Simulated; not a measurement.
# Mn6Ge6Zr, a composed functional: a self-consistent calculation at fixed positions

Program: an electronic-structure code (development build), plane waves with its own PAW datasets. The cell matches entry 1521308 of the Crystallography Open Database, at 0.991 times its volume per atom.

## Input

Lengths are in Å, energies in eV and positions fractional. Keys for the starting density, mixing and convergence are left out.

```yaml
crystal:
  lattice:
    - [5.12625378, 0.0, 0.0]
    - [-2.56312689, 4.43946338, 0.0]
    - [0.0, 0.0, 8.07918333]
  atoms:
    - { symbol: Mn, position: [0.5, 0.0, 0.252] }
    - { symbol: Mn, position: [0.5, 0.5, 0.252] }
    - { symbol: Mn, position: [0.0, 0.5, 0.252] }
    - { symbol: Mn, position: [0.0, 0.5, 0.748] }
    - { symbol: Mn, position: [0.5, 0.5, 0.748] }
    - { symbol: Mn, position: [0.5, 0.0, 0.748] }
    - { symbol: Ge, position: [0.3333, 0.6667, 0.5] }
    - { symbol: Ge, position: [0.6666, 0.3333, 0.5] }
    - { symbol: Zr, position: [0.0, 0.0, 0.5] }
    - { symbol: Ge, position: [0.0, 0.0, 0.163] }
    - { symbol: Ge, position: [0.0, 0.0, 0.837] }
    - { symbol: Ge, position: [0.3333, 0.6667, 0.0] }
    - { symbol: Ge, position: [0.6666, 0.3333, 0.0] }
kpoints:
  mp_grid: { grid: [4, 4, 3], shift: [0.0, 0.0, 0.0] }
magnetization:
  spin_polarized: false
scf:
  occupations: { method: fermi_dirac, width: 0.0273 }
  lower_state_search: "off"
hamiltonian:
  pseudopotentials: { kind: paw }
  xc: { exchange: { b88: 0.66, rpbe: 0.34 }, correlation: lyp }
basis:
  ecutwfc: 420
```

## Result

- Free energy: -53447.6697 eV per cell, -4111.3592 eV per atom (its zero depends on the PAW datasets)
- Energy extrapolated to zero smearing: -53447.6374 eV per cell
- Valence electrons: 186
- k-points at the start of the run: 14
- Spin: not polarised

Electrons near each atom are the smooth valence density's integral over a sphere (radii in Å: Mn 1.40, Ge 1.40, Zr 1.40). The spheres may overlap, only waves up to 11 Å⁻¹ are summed, and the values aren't ionic charges.

| Atom | Electrons |
|---|---|
| Mn 1 | 14.95 |
| Mn 2 | 14.95 |
| Mn 3 | 14.95 |
| Mn 4 | 14.95 |
| Mn 5 | 14.95 |
| Mn 6 | 14.95 |
| Ge 7 | 13.41 |
| Ge 8 | 13.41 |
| Zr 9 | 10.05 |
| Ge 10 | 13.14 |
| Ge 11 | 13.14 |
| Ge 12 | 13.21 |
| Ge 13 | 13.21 |

Long-wave Fourier components of the smooth valence density, as its integral over the cell times exp(-iG·r), in electrons:

| h k l | d, Å | Re | Im |
|---|---|---|---|
| 0 0 1 | 8.079 | 1.89 | 0.00 |
| 1 0 0 | 4.439 | -16.7 | -0.01 |
| 1 -1 0 | 4.439 | -16.7 | -0.01 |
| 0 1 0 | 4.439 | -16.7 | 0.00 |
| 0 0 2 | 4.040 | -30.6 | 0.00 |
| 1 0 1 | 3.891 | 4.14 | 0.00 |
| 1 0 -1 | 3.891 | 4.14 | 0.00 |
| 1 -1 1 | 3.891 | 4.14 | 0.00 |
| 1 -1 -1 | 3.891 | 4.14 | 0.00 |
| 0 1 1 | 3.891 | 4.14 | 0.00 |
| 0 1 -1 | 3.891 | 4.14 | 0.00 |
| 1 0 2 | 2.988 | -1.48 | -0.01 |
| 1 0 -2 | 2.988 | -1.48 | -0.01 |
| 1 -1 2 | 2.988 | -1.48 | -0.01 |

This state isn't known to be the ground state.
